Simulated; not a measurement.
# H2Ga2Si2Ca2, r2SCAN: a self-consistent calculation at fixed positions

Program: an electronic-structure code (development build), plane waves with its own PAW datasets. The cell is a crystal's, with a point defect. It was generated, and needn't be a real material.

## Input

Lengths are in Å, energies in eV and positions fractional. Keys for the starting density, mixing and convergence are left out.

```yaml
crystal:
  lattice:
    - [6.203305, 3.635138, 0.015977]
    - [-2.041291, 3.589277, -0.022941]
    - [0.022654, -0.01776, 4.767757]
  atoms:
    - { symbol: H, position: [0.330465, 0.000549, 0.937322] }
    - { symbol: Ga, position: [0.832417, 0.507528, 0.929191] }
    - { symbol: Si, position: [0.163417, 0.509241, 0.440635] }
    - { symbol: Si, position: [0.666514, 0.00079, 0.430725] }
    - { symbol: H, position: [0.333259, 0.996942, 0.552073] }
    - { symbol: Ga, position: [0.829223, 0.49917, 0.546836] }
    - { symbol: Ca, position: [0.999875, 0.996006, 0.005355] }
    - { symbol: Ca, position: [0.498819, 0.490481, 0.009647] }
kpoints:
  mp_grid: { grid: [3, 4, 4], shift: [0.0, 0.5, 0.0] }
magnetization:
  spin_polarized: false
scf:
  occupations: { method: gaussian, width: 0.0279 }
  lower_state_search: "off"
hamiltonian:
  pseudopotentials: { kind: paw }
  xc: r2scan
total_charge: -1
basis:
  ecutwfc: 500
```

## Result

- Free energy: -12519.3292 eV per cell, -1564.9162 eV per atom (its zero depends on the PAW datasets)
- Energy extrapolated to zero smearing: -12519.3285 eV per cell
- Valence electrons: 57
- k-points at the start of the run: 24
- Spin: not polarised

Electrons near each atom are the smooth valence density's integral over a sphere (radii in Å: H 0.66, Ga 1.40, Si 1.40, Ca 1.40). The spheres may overlap, only waves up to 11 Å⁻¹ are summed, and the values aren't ionic charges.

| Atom | Electrons |
|---|---|
| H 1 | 0.63 |
| Ga 2 | 13.21 |
| Si 3 | 3.10 |
| Si 4 | 3.25 |
| H 5 | 0.47 |
| Ga 6 | 13.15 |
| Ca 7 | 8.77 |
| Ca 8 | 8.58 |

Long-wave Fourier components of the smooth valence density, as its integral over the cell times exp(-iG·r), in electrons:

| h k l | d, Å | Re | Im |
|---|---|---|---|
| 1 0 0 | 7.189 | 10.9 | 19.3 |
| 0 0 1 | 4.768 | 10.1 | 5.84 |
| 0 1 0 | 4.129 | -19.3 | 0.31 |
| 1 0 1 | 3.982 | -6.05 | 3.02 |
| 1 0 -1 | 3.965 | 5.83 | -4.15 |
| 1 1 0 | 3.600 | 0.28 | -15.1 |
| 2 0 0 | 3.595 | -0.19 | 15.6 |
| 1 -1 0 | 3.560 | 0.81 | -16.7 |
| 0 1 -1 | 3.138 | 0.79 | 6.37 |
| 0 1 1 | 3.104 | 0.43 | -6.00 |
| 1 1 -1 | 2.884 | 4.62 | 3.29 |
| 2 0 1 | 2.877 | 5.48 | -2.38 |
| 1 -1 1 | 2.869 | 18.8 | -4.94 |
| 2 0 -1 | 2.864 | 18.5 | 5.14 |

This state isn't known to be the ground state.
